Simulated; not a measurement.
# Ag10Lu2, a composed functional: a self-consistent calculation at fixed positions

Program: an electronic-structure code (development build), plane waves with its own PAW datasets. The cell is a known structure type with other elements put in, then strained and with its atoms displaced. It was generated, and needn't be a real material.

## Input

Lengths are in Å, energies in eV and positions fractional. Keys for the starting density, mixing and convergence are left out.

```yaml
crystal:
  lattice:
    - [5.749291, -0.088771, 0.280806]
    - [-2.951523, 5.133798, -0.161889]
    - [0.463822, -0.04098, 9.096445]
  atoms:
    - { symbol: Ag, position: [0.301719, 0.636494, 0.632841] }
    - { symbol: Ag, position: [0.669518, 0.319361, 0.136272] }
    - { symbol: Ag, position: [0.181039, 0.880262, 0.944967] }
    - { symbol: Ag, position: [0.38343, 0.189607, 0.423905] }
    - { symbol: Ag, position: [0.145698, 0.316855, 0.943239] }
    - { symbol: Ag, position: [0.86991, 0.166883, 0.474596] }
    - { symbol: Ag, position: [0.631203, 0.808712, 0.945795] }
    - { symbol: Ag, position: [0.78692, 0.646214, 0.468451] }
    - { symbol: Ag, position: [0.016643, 0.002827, 0.211406] }
    - { symbol: Ag, position: [0.012915, 0.013971, 0.676343] }
    - { symbol: Lu, position: [0.372452, 0.689476, 0.246112] }
    - { symbol: Lu, position: [0.663293, 0.331865, 0.746083] }
kpoints:
  mp_grid: { grid: [4, 4, 2], shift: [0.0, 0.5, 0.0] }
magnetization:
  spin_polarized: false
scf:
  occupations: { method: cold, width: 0.0322 }
  lower_state_search: "off"
hamiltonian:
  pseudopotentials: { kind: paw }
  xc: { exchange: r2scan, correlation: pbesol }
basis:
  ecutwfc: 500
```

## Result

- Free energy: -105634.5994 eV per cell, -8802.8833 eV per atom (its zero depends on the PAW datasets)
- Energy extrapolated to zero smearing: -105634.5996 eV per cell
- Valence electrons: 240
- k-points at the start of the run: 16
- Spin: not polarised

Electrons near each atom are the smooth valence density's integral over a sphere (radii in Å: Ag 1.40, Lu 1.40). The spheres may overlap, only waves up to 11 Å⁻¹ are summed, and the values aren't ionic charges.

| Atom | Electrons |
|---|---|
| Ag 1 | 17.91 |
| Ag 2 | 17.90 |
| Ag 3 | 18.06 |
| Ag 4 | 18.14 |
| Ag 5 | 18.06 |
| Ag 6 | 18.17 |
| Ag 7 | 18.05 |
| Ag 8 | 18.13 |
| Ag 9 | 18.08 |
| Ag 10 | 18.17 |
| Lu 11 | 22.58 |
| Lu 12 | 22.60 |

Long-wave Fourier components of the smooth valence density, as its integral over the cell times exp(-iG·r), in electrons:

| h k l | d, Å | Re | Im |
|---|---|---|---|
| 0 0 1 | 9.063 | -4.65 | 2.10 |
| 0 1 0 | 5.088 | 12.1 | -7.82 |
| 1 -1 0 | 5.055 | 16.6 | 1.60 |
| 1 0 0 | 4.927 | 2.02 | -0.18 |
| 1 -1 1 | 4.596 | -0.88 | 3.30 |
| 0 0 2 | 4.531 | 6.70 | 0.85 |
| 1 0 1 | 4.487 | -9.49 | -3.32 |
| 0 1 -1 | 4.449 | -2.29 | 13.6 |
| 0 1 1 | 4.424 | 14.2 | 3.89 |
| 1 -1 -1 | 4.253 | -9.15 | 7.54 |
| 1 0 -1 | 4.186 | 2.24 | -21.7 |
| 1 -1 2 | 3.538 | 14.9 | 14.7 |
| 1 0 2 | 3.481 | 18.3 | -0.61 |
| 0 1 -2 | 3.395 | 4.95 | -7.36 |

This state isn't known to be the ground state.
